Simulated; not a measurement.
# CrF6K2Na, PBE: a self-consistent calculation at fixed positions

Program: an electronic-structure code (development build), plane waves with its own PAW datasets. The cell is disordered. It was generated, and needn't be a real material.

## Input

Lengths are in Å, energies in eV and positions fractional. Keys for the starting density, mixing and convergence are left out.

```yaml
crystal:
  lattice:
    - [5.34235, -1.00413, 0.051987]
    - [0.468858, 5.611261, 0.389594]
    - [0.410267, 0.798897, 4.839194]
  atoms:
    - { symbol: Cr, position: [0.728845, 0.11221, 0.184015] }
    - { symbol: F, position: [0.995435, 0.449802, 0.953502] }
    - { symbol: F, position: [0.701154, 0.764159, 0.478525] }
    - { symbol: F, position: [0.938098, 0.42923, 0.361697] }
    - { symbol: F, position: [0.787297, 0.465525, 0.671534] }
    - { symbol: F, position: [0.990532, 0.898521, 0.046636] }
    - { symbol: F, position: [0.850141, 0.990232, 0.752151] }
    - { symbol: K, position: [0.163207, 0.780744, 0.519861] }
    - { symbol: K, position: [0.57127, 0.624434, 0.051063] }
    - { symbol: Na, position: [0.397809, 0.27158, 0.661762] }
kpoints:
  mp_grid: { grid: [4, 4, 4], shift: [0.0, 0.0, 0.0] }
magnetization:
  spin_polarized: false
scf:
  occupations: { method: fermi_dirac }
  lower_state_search: "off"
hamiltonian:
  pseudopotentials: { kind: paw }
  xc: pbe
basis:
  ecutwfc: 420
```

## Result

- Free energy: -12780.3266 eV per cell, -1278.0327 eV per atom (its zero depends on the PAW datasets)
- Energy extrapolated to zero smearing: -12780.0829 eV per cell
- Valence electrons: 83
- k-points at the start of the run: 36
- Spin: not polarised

Electrons near each atom are the smooth valence density's integral over a sphere (radii in Å: Cr 1.40, F 0.96, K 1.40, Na 1.40). The spheres may overlap, only waves up to 11 Å⁻¹ are summed, and the values aren't ionic charges.

| Atom | Electrons |
|---|---|
| Cr 1 | 12.80 |
| F 2 | 6.64 |
| F 3 | 6.68 |
| F 4 | 6.61 |
| F 5 | 6.67 |
| F 6 | 6.69 |
| F 7 | 6.66 |
| K 8 | 7.93 |
| K 9 | 7.94 |
| Na 10 | 8.21 |

Long-wave Fourier components of the smooth valence density, as its integral over the cell times exp(-iG·r), in electrons:

| h k l | d, Å | Re | Im |
|---|---|---|---|
| 0 1 0 | 5.445 | -1.74 | 1.19 |
| 1 0 0 | 5.387 | 12.0 | 25.2 |
| 0 0 1 | 4.764 | -0.81 | 0.92 |
| 0 1 1 | 4.118 | 5.07 | -8.12 |
| 1 -1 0 | 4.081 | -1.64 | 0.15 |
| 1 0 1 | 3.736 | 10.4 | 3.73 |
| 1 1 0 | 3.620 | 1.74 | 6.61 |
| 1 0 -1 | 3.422 | -3.19 | 4.94 |
| 1 -1 -1 | 3.294 | -7.94 | -1.69 |
| 1 1 1 | 3.250 | 6.54 | -1.78 |
| 0 1 -1 | 3.217 | 1.65 | 1.94 |
| 1 -1 1 | 2.936 | 11.7 | 18.6 |
| 0 2 0 | 2.723 | 4.53 | 5.81 |
| 2 0 0 | 2.693 | -2.10 | 4.67 |

This state isn't known to be the ground state.
